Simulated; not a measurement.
# S2F2Nd2, PBE: a self-consistent calculation at fixed positions

Program: an electronic-structure code (development build), plane waves with its own PAW datasets. The cell is strained, with displaced atoms. It was generated, and needn't be a real material.

## Input

Lengths are in Å, energies in eV and positions fractional. Keys for the starting density, mixing and convergence are left out.

```yaml
crystal:
  lattice:
    - [4.055295, -0.071527, -0.069605]
    - [-0.071527, 3.999988, -0.042237]
    - [-0.122211, -0.074159, 6.703882]
  atoms:
    - { symbol: S, position: [0.23201, 0.229869, 0.652043] }
    - { symbol: S, position: [0.833373, 0.767705, 0.324284] }
    - { symbol: F, position: [0.699292, 0.213394, 0.995556] }
    - { symbol: F, position: [0.207816, 0.752406, 0.994612] }
    - { symbol: Nd, position: [0.268405, 0.227489, 0.1952] }
    - { symbol: Nd, position: [0.713691, 0.717732, 0.752484] }
kpoints:
  mp_grid: { grid: [5, 5, 3], shift: [0.5, 0.0, 0.5] }
magnetization:
  spin_polarized: true
scf:
  occupations: { method: cold, width: 0.0486 }
hamiltonian:
  pseudopotentials: { kind: paw }
  xc: pbe
basis:
  ecutwfc: 420
```

## Result

- Free energy: -18094.0706 eV per cell, -3015.6784 eV per atom (its zero depends on the PAW datasets)
- Energy extrapolated to zero smearing: -18094.0706 eV per cell
- Valence electrons: 54
- k-points at the start of the run: 38
- Spin: collinear
- Total spin moment of the cell: about 6.0 μB

Electrons near each atom are the smooth valence density's integral over a sphere (radii in Å: S 1.32, F 0.96, Nd 1.40). The spheres may overlap, only waves up to 11 Å⁻¹ are summed, and the values aren't ionic charges. The spin moments are the program's own, from other spheres that don't overlap.

| Atom | Electrons | Spin moment, μB |
|---|---|---|
| S 1 | 5.38 | -0.09 |
| S 2 | 5.39 | -0.09 |
| F 3 | 6.74 | -0.01 |
| F 4 | 6.74 | -0.01 |
| Nd 5 | 11.50 | 2.89 |
| Nd 6 | 11.43 | 3.01 |

Long-wave Fourier components of the smooth valence density, as the integral over the cell of the density times exp(-iG·r), in electrons:

| h k l | d, Å | Re | Im |
|---|---|---|---|
| 0 0 1 | 6.700 | 12.1 | 0.67 |
| 1 0 0 | 4.051 | -0.90 | -0.78 |
| 0 1 0 | 3.997 | 1.89 | 0.08 |
| 1 0 -1 | 3.523 | 7.79 | 0.20 |
| 0 1 -1 | 3.467 | 10.4 | 0.64 |
| 1 0 1 | 3.413 | -10.8 | -4.02 |
| 0 1 1 | 3.399 | -7.53 | -4.34 |
| 0 0 2 | 3.350 | -4.69 | -4.22 |
| 1 -1 0 | 2.898 | 6.67 | -4.46 |
| 1 1 0 | 2.795 | -5.97 | 2.29 |
| 1 -1 -1 | 2.669 | -8.08 | -2.16 |
| 1 -1 1 | 2.651 | -12.3 | -1.77 |
| 1 0 -2 | 2.628 | 7.65 | -2.56 |
| 1 1 -1 | 2.618 | 5.71 | 3.24 |

This state isn't known to be the ground state. An open f shell has many self-consistent states, and a run often ends in a higher one.
